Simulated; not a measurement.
# SbLiGa, HSE06 with spin-orbit coupling: a self-consistent calculation at fixed positions

Program: an electronic-structure code (development build), plane waves with its own PAW datasets. The cell is a known structure type with other elements put in, then strained and with its atoms displaced. It was generated, and needn't be a real material.

## Input

Lengths are in Å, energies in eV and positions fractional. Keys for the starting density, mixing and convergence are left out.

```yaml
crystal:
  lattice:
    - [-0.060657, 3.330656, 3.390406]
    - [3.38339, -0.022092, 3.351841]
    - [3.34418, 3.252882, 0.017117]
  atoms:
    - { symbol: Sb, position: [0.512681, 0.489175, 0.485428] }
    - { symbol: Li, position: [0.965427, 0.030754, 0.963171] }
    - { symbol: Ga, position: [0.243282, 0.250007, 0.303671] }
kpoints:
  mp_grid: { grid: [3, 3, 3], shift: [0, 0, 0] }
magnetization:
  noncollinear: true
  spin_orbit: true
scf:
  occupations: { method: fermi_dirac, width: 0.0133 }
hamiltonian:
  pseudopotentials: { kind: paw_fr }
  xc: hse06
basis:
  ecutwfc: 420
```

## Result

The hybrid ran on the mesh above. Its free energy and density were then corrected to a 5×5×5 mesh, by adding the change that a PBE run showed between the two meshes.

- Free energy: -10474.5586 eV per cell, -3491.5195 eV per atom (its zero depends on the PAW datasets)
- Valence electrons: 31
- k-points at the start of the run: 14
- Spin: spinor wavefunctions, with every site's spin moment under 0.01 μB

Electrons near each atom are the smooth valence density's integral over a sphere (radii in Å: Sb 1.40, Li 1.40, Ga 1.40). The spheres may overlap, only waves up to 11 Å⁻¹ are summed, and the values aren't ionic charges.

| Atom | Electrons |
|---|---|
| Sb 1 | 13.07 |
| Li 2 | 2.50 |
| Ga 3 | 11.88 |

Long-wave Fourier components of the smooth valence density, as its integral over the cell times exp(-iG·r), in electrons:

| h k l | d, Å | Re | Im |
|---|---|---|---|
| 1 0 0 | 3.939 | -8.27 | -8.94 |
| 0 1 0 | 3.879 | -8.61 | -11.3 |
| 1 1 1 | 3.846 | -5.65 | 9.42 |
| 0 0 1 | 3.818 | -12.0 | -10.1 |
| 0 1 1 | 3.393 | 2.43 | 4.83 |
| 1 1 0 | 3.362 | 1.98 | -0.50 |
| 1 0 1 | 3.301 | 2.11 | 3.73 |
| 1 -1 0 | 2.402 | 16.5 | -0.07 |
| 1 0 -1 | 2.395 | 15.9 | 1.70 |
| 1 2 1 | 2.381 | 16.2 | -1.14 |
| 2 1 1 | 2.375 | 16.1 | -1.21 |
| 0 1 -1 | 2.336 | 15.7 | 1.76 |
| 1 1 2 | 2.332 | 14.4 | -2.66 |
| 1 -1 -1 | 2.063 | -7.04 | 8.27 |

This state isn't known to be the ground state.
